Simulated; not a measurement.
# Co2Sb2, PBEsol +U: a self-consistent calculation at fixed positions

Program: an electronic-structure code (development build), plane waves with its own PAW datasets. The cell is a known structure type with other elements put in, at an estimated volume. It was generated, and needn't be a real material.

## Input

Lengths are in Å, energies in eV and positions fractional. Keys for the starting density, mixing and convergence are left out.

```yaml
crystal:
  lattice:
    - [2.71047558, 2.71047558, 0.0]
    - [-2.71047558, 2.71047558, 0.0]
    - [0.0, 0.0, 5.42095116]
  atoms:
    - { symbol: Co, position: [0.0, 0.0, 0.0], spin: 4.0 }
    - { symbol: Co, position: [0.5, 0.5, 0.5], spin: -4.0 }
    - { symbol: Sb, position: [0.0, 0.0, 0.5] }
    - { symbol: Sb, position: [0.5, 0.5, 0.0] }
kpoints:
  mp_grid: { grid: [5, 5, 4], shift: [0.0, 0.0, 0.0] }
magnetization:
  spin_polarized: true
scf:
  occupations: { method: fermi_dirac, width: 0.0263 }
  lower_state_search: "off"
hamiltonian:
  pseudopotentials: { kind: paw }
  xc: pbesol
  hubbard:
    projectors: all-electron-ortho-atomic
    sites: [{ species: Co, l: d, u_eff: 4.2 }]
basis:
  ecutwfc: 420
```

## Result

- Free energy: -22996.5423 eV per cell, -5749.1356 eV per atom (its zero depends on the PAW datasets)
- Energy extrapolated to zero smearing: -22996.5370 eV per cell
- Valence electrons: 64
- k-points at the start of the run: 18
- Spin: collinear
- Total spin moment of the cell: about 0.0 μB

Electrons near each atom are the smooth valence density's integral over a sphere (radii in Å: Co 1.39, Sb 1.40). The spheres may overlap, only waves up to 11 Å⁻¹ are summed, and the values aren't ionic charges. The spin moments are the program's own, from other spheres that don't overlap.

| Atom | Electrons | Spin moment, μB |
|---|---|---|
| Co 1 | 16.44 | 1.84 |
| Co 2 | 16.44 | -1.84 |
| Sb 3 | 13.21 | -0.04 |
| Sb 4 | 13.21 | 0.04 |

Long-wave Fourier components of the smooth valence density, as the integral over the cell of the density times exp(-iG·r), in electrons:

| h k l | d, Å | Re | Im |
|---|---|---|---|
| 0 1 1 | 3.130 | 7.36 | 0.00 |
| 0 1 -1 | 3.130 | 7.36 | 0.00 |
| 1 0 1 | 3.130 | 7.36 | 0.00 |
| 1 0 -1 | 3.130 | 7.36 | 0.00 |
| 0 0 2 | 2.711 | 39.7 | 0.00 |
| 1 1 0 | 2.711 | 40.0 | 0.00 |
| 1 -1 0 | 2.711 | 40.0 | 0.00 |
| 0 2 0 | 1.917 | 29.5 | 0.00 |
| 1 1 2 | 1.917 | 29.6 | 0.00 |
| 1 1 -2 | 1.917 | 29.6 | 0.00 |
| 1 -1 2 | 1.917 | 29.6 | 0.00 |
| 1 -1 -2 | 1.917 | 29.6 | 0.00 |
| 2 0 0 | 1.917 | 29.5 | 0.00 |
| 1 2 1 | 1.635 | 6.89 | 0.00 |

This state isn't known to be the ground state.
